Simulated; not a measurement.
# CaCuGeH, r2SCAN +U with spin-orbit coupling: a self-consistent calculation at fixed positions

Program: an electronic-structure code (development build), plane waves with its own PAW datasets. The cell is a known structure type with other elements put in, at an estimated volume. It was generated, and needn't be a real material.

## Input

Lengths are in Å, energies in eV and positions fractional. Keys for the starting density, mixing and convergence are left out.

```yaml
crystal:
  lattice:
    - [2.011414, 3.483869, 0.0]
    - [-2.011414, 3.483869, 0.0]
    - [0.0, 0.0, 4.829478]
  atoms:
    - { symbol: Ca, position: [0.0, 0.0, 0.0] }
    - { symbol: Cu, position: [0.66667, 0.66666, 0.5395], spin: 1, spin_axis: [0.0, 0.0, 1.0] }
    - { symbol: Ge, position: [0.33333, 0.33334, 0.4551] }
    - { symbol: H, position: [0.66667, 0.66666, 0.8703] }
kpoints:
  mp_grid: { grid: [5, 5, 4], shift: [0.0, 0.0, 0.5] }
magnetization:
  noncollinear: true
  spin_orbit: true
scf:
  occupations: { method: fermi_dirac }
hamiltonian:
  pseudopotentials: { kind: paw_fr }
  xc: r2scan
  hubbard:
    projectors: all-electron-ortho-atomic
    sites: [{ species: Cu, l: d, u: 2.01, j: 0.78 }]
basis:
  ecutwfc: 500
```

## Result

- Free energy: -12767.8210 eV per cell, -3191.9552 eV per atom (its zero depends on the PAW datasets)
- Energy extrapolated to zero smearing: -12767.7866 eV per cell
- Valence electrons: 44
- k-points at the start of the run: 18
- Spin: spinor wavefunctions, with every site's spin moment under 0.01 μB

Electrons near each atom are the smooth valence density's integral over a sphere (radii in Å: Ca 1.40, Cu 1.40, Ge 1.40, H 0.66). The spheres may overlap, only waves up to 11 Å⁻¹ are summed, and the values aren't ionic charges.

| Atom | Electrons |
|---|---|
| Ca 1 | 8.34 |
| Cu 2 | 18.83 |
| Ge 3 | 12.97 |
| H 4 | 0.67 |

Eigenvalues of the Hubbard occupation matrices (spin and orbital together):

- Cu 2 3d: 0.94 0.94 0.97 0.97 0.97 0.97 0.98 0.98 0.99 0.99

Long-wave Fourier components of the smooth valence density, as its integral over the cell times exp(-iG·r), in electrons:

| h k l | d, Å | Re | Im |
|---|---|---|---|
| 0 0 1 | 4.830 | -19.8 | 1.48 |
| 0 1 0 | 3.484 | -7.12 | 5.03 |
| 1 0 0 | 3.484 | -7.12 | 5.03 |
| 1 1 0 | 3.484 | -7.12 | -5.03 |
| 0 1 1 | 2.825 | 10.7 | -4.39 |
| 0 1 -1 | 2.825 | 22.1 | -3.02 |
| 1 0 1 | 2.825 | 10.7 | -4.39 |
| 1 0 -1 | 2.825 | 22.1 | -3.02 |
| 1 1 1 | 2.825 | 22.1 | 3.02 |
| 1 1 -1 | 2.825 | 10.7 | 4.39 |
| 0 0 2 | 2.415 | 22.9 | -1.05 |
| 1 2 0 | 2.011 | 22.7 | 0.00 |
| 2 1 0 | 2.011 | 22.7 | 0.00 |
| 1 -1 0 | 2.011 | 22.7 | 0.00 |

This state isn't known to be the ground state.
